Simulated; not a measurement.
# Zr4P8Si2H2, r2SCAN: a self-consistent calculation at fixed positions

Program: an electronic-structure code (development build), plane waves with its own PAW datasets. The cell is a stack of two films. It was generated, and needn't be a real material.

## Input

Lengths are in Å, energies in eV and positions fractional. Keys for the starting density, mixing and convergence are left out.

```yaml
crystal:
  lattice:
    - [3.730338, -0.002403, -0.003604]
    - [0.003894, -6.11368, 0.035821]
    - [-0.012753, -0.078217, 13.204948]
  atoms:
    - { symbol: Zr, position: [0.893436, 0.17982, 0.174751] }
    - { symbol: Zr, position: [0.407106, 0.163626, 0.533209] }
    - { symbol: Zr, position: [0.922542, 0.695696, 0.304447] }
    - { symbol: Zr, position: [0.39772, 0.637311, 0.653472] }
    - { symbol: P, position: [0.915468, 0.853418, 0.515456] }
    - { symbol: P, position: [0.41397, 0.534301, 0.163736] }
    - { symbol: P, position: [0.910602, 0.313517, 0.665827] }
    - { symbol: P, position: [0.437219, 0.0364, 0.312928] }
    - { symbol: P, position: [0.88854, 0.795257, 0.106432] }
    - { symbol: P, position: [0.415813, 0.566138, 0.440601] }
    - { symbol: P, position: [0.927273, 0.34153, 0.393049] }
    - { symbol: P, position: [0.43428, 0.034125, 0.033789] }
    - { symbol: Si, position: [0.141502, 0.220251, 0.871071] }
    - { symbol: Si, position: [0.682727, 0.076949, 0.798472] }
    - { symbol: H, position: [0.185801, 0.483829, 0.888455] }
    - { symbol: H, position: [0.663422, 0.830203, 0.79363] }
kpoints:
  mp_grid: { grid: [5, 3, 2], shift: [0.0, 0.0, 0.5] }
magnetization:
  spin_polarized: false
scf:
  occupations: { method: fermi_dirac }
  lower_state_search: "off"
hamiltonian:
  pseudopotentials: { kind: paw }
  xc: r2scan
total_charge: 1
basis:
  ecutwfc: 500
```

## Result

- Free energy: -24178.2820 eV per cell, -1511.1426 eV per atom (its zero depends on the PAW datasets)
- Energy extrapolated to zero smearing: -24178.1854 eV per cell
- Valence electrons: 97
- k-points at the start of the run: 15
- Spin: not polarised

Electrons near each atom are the smooth valence density's integral over a sphere (radii in Å: Zr 1.40, P 1.39, Si 1.40, H 0.66). The spheres may overlap, only waves up to 11 Å⁻¹ are summed, and the values aren't ionic charges.

| Atom | Electrons |
|---|---|
| Zr 1 | 9.94 |
| Zr 2 | 9.96 |
| Zr 3 | 10.10 |
| Zr 4 | 9.78 |
| P 5 | 4.51 |
| P 6 | 4.45 |
| P 7 | 4.64 |
| P 8 | 4.49 |
| P 9 | 4.51 |
| P 10 | 4.68 |
| P 11 | 4.69 |
| P 12 | 4.38 |
| Si 13 | 3.43 |
| Si 14 | 3.64 |
| H 15 | 0.61 |
| H 16 | 0.71 |

Long-wave Fourier components of the smooth valence density, as its integral over the cell times exp(-iG·r), in electrons:

| h k l | d, Å | Re | Im |
|---|---|---|---|
| 0 0 1 | 13.204 | -17.9 | -14.0 |
| 0 0 2 | 6.602 | -5.38 | -13.1 |
| 0 1 0 | 6.113 | 2.35 | -3.46 |
| 0 1 1 | 5.573 | 8.82 | -4.81 |
| 0 1 -1 | 5.523 | 3.95 | -0.18 |
| 0 1 2 | 4.512 | 3.83 | -5.88 |
| 0 1 -2 | 4.460 | 8.33 | -4.86 |
| 0 0 3 | 4.401 | -2.91 | 4.79 |
| 1 0 0 | 3.730 | -0.01 | 0.64 |
| 0 1 3 | 3.592 | -8.50 | 16.9 |
| 1 0 -1 | 3.592 | -2.27 | 16.7 |
| 1 0 1 | 3.588 | 14.3 | -7.29 |
| 0 1 -3 | 3.552 | -10.6 | 14.3 |
| 0 0 4 | 3.301 | -5.08 | -1.56 |

This state isn't known to be the ground state.
